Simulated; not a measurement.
# Ru2Br6Cl, PBEsol: a self-consistent calculation at fixed positions

Program: an electronic-structure code (development build), plane waves with its own PAW datasets. The cell is a crystal's, with a point defect. It was generated, and needn't be a real material.

## Input

Lengths are in Å, energies in eV and positions fractional. Keys for the starting density, mixing and convergence are left out.

```yaml
crystal:
  lattice:
    - [6.898444, 0.04946, 0.054911]
    - [-3.406388, 5.96528, -0.013309]
    - [0.049591, 0.014753, 6.177624]
  atoms:
    - { symbol: Ru, position: [0.001936, 0.002151, 0.007401] }
    - { symbol: Ru, position: [0.005815, 0.0088, 0.502925] }
    - { symbol: Br, position: [0.303425, 0.302823, 0.250411] }
    - { symbol: Br, position: [0.012803, 0.34241, 0.74921] }
    - { symbol: Br, position: [0.680696, 0.997244, 0.246647] }
    - { symbol: Br, position: [0.706794, 0.69093, 0.750406] }
    - { symbol: Br, position: [0.999718, 0.690433, 0.245227] }
    - { symbol: Br, position: [0.313121, 0.014494, 0.742223] }
    - { symbol: Cl, position: [0.346868, 0.568156, 0.53545] }
kpoints:
  mp_grid: { grid: [3, 3, 3], shift: [0.0, 0.5, 0.5] }
magnetization:
  spin_polarized: false
scf:
  occupations: { method: fermi_dirac }
  lower_state_search: "off"
hamiltonian:
  pseudopotentials: { kind: paw }
  xc: pbesol
total_charge: 1
basis:
  ecutwfc: 420
```

## Result

- Free energy: -29116.2701 eV per cell, -3235.1411 eV per atom (its zero depends on the PAW datasets)
- Energy extrapolated to zero smearing: -29116.1409 eV per cell
- Valence electrons: 80
- k-points at the start of the run: 14
- Spin: not polarised

Electrons near each atom are the smooth valence density's integral over a sphere (radii in Å: Ru 1.40, Br 1.40, Cl 1.28). The spheres may overlap, only waves up to 11 Å⁻¹ are summed, and the values aren't ionic charges.

| Atom | Electrons |
|---|---|
| Ru 1 | 14.73 |
| Ru 2 | 14.73 |
| Br 3 | 5.99 |
| Br 4 | 5.90 |
| Br 5 | 5.90 |
| Br 6 | 5.93 |
| Br 7 | 5.91 |
| Br 8 | 5.93 |
| Cl 9 | 6.09 |

Long-wave Fourier components of the smooth valence density, as its integral over the cell times exp(-iG·r), in electrons:

| h k l | d, Å | Re | Im |
|---|---|---|---|
| 0 0 1 | 6.177 | -5.75 | 0.85 |
| 1 0 0 | 6.014 | 27.5 | -5.81 |
| 0 1 0 | 5.989 | 24.5 | 1.58 |
| 1 -1 0 | 5.941 | 30.9 | 4.80 |
| 1 0 1 | 4.345 | 3.89 | 3.91 |
| 0 1 1 | 4.310 | 3.75 | -3.58 |
| 1 -1 1 | 4.306 | -1.18 | -4.86 |
| 0 1 -1 | 4.290 | 4.59 | 1.05 |
| 1 0 -1 | 4.275 | 1.89 | 5.07 |
| 1 -1 -1 | 4.258 | -0.55 | -4.52 |
| 1 1 0 | 3.477 | 12.8 | 1.39 |
| 2 -1 0 | 3.449 | 14.8 | -3.48 |
| 1 -2 0 | 3.434 | 13.4 | -3.57 |
| 0 0 2 | 3.088 | 5.15 | -3.43 |

This state isn't known to be the ground state.
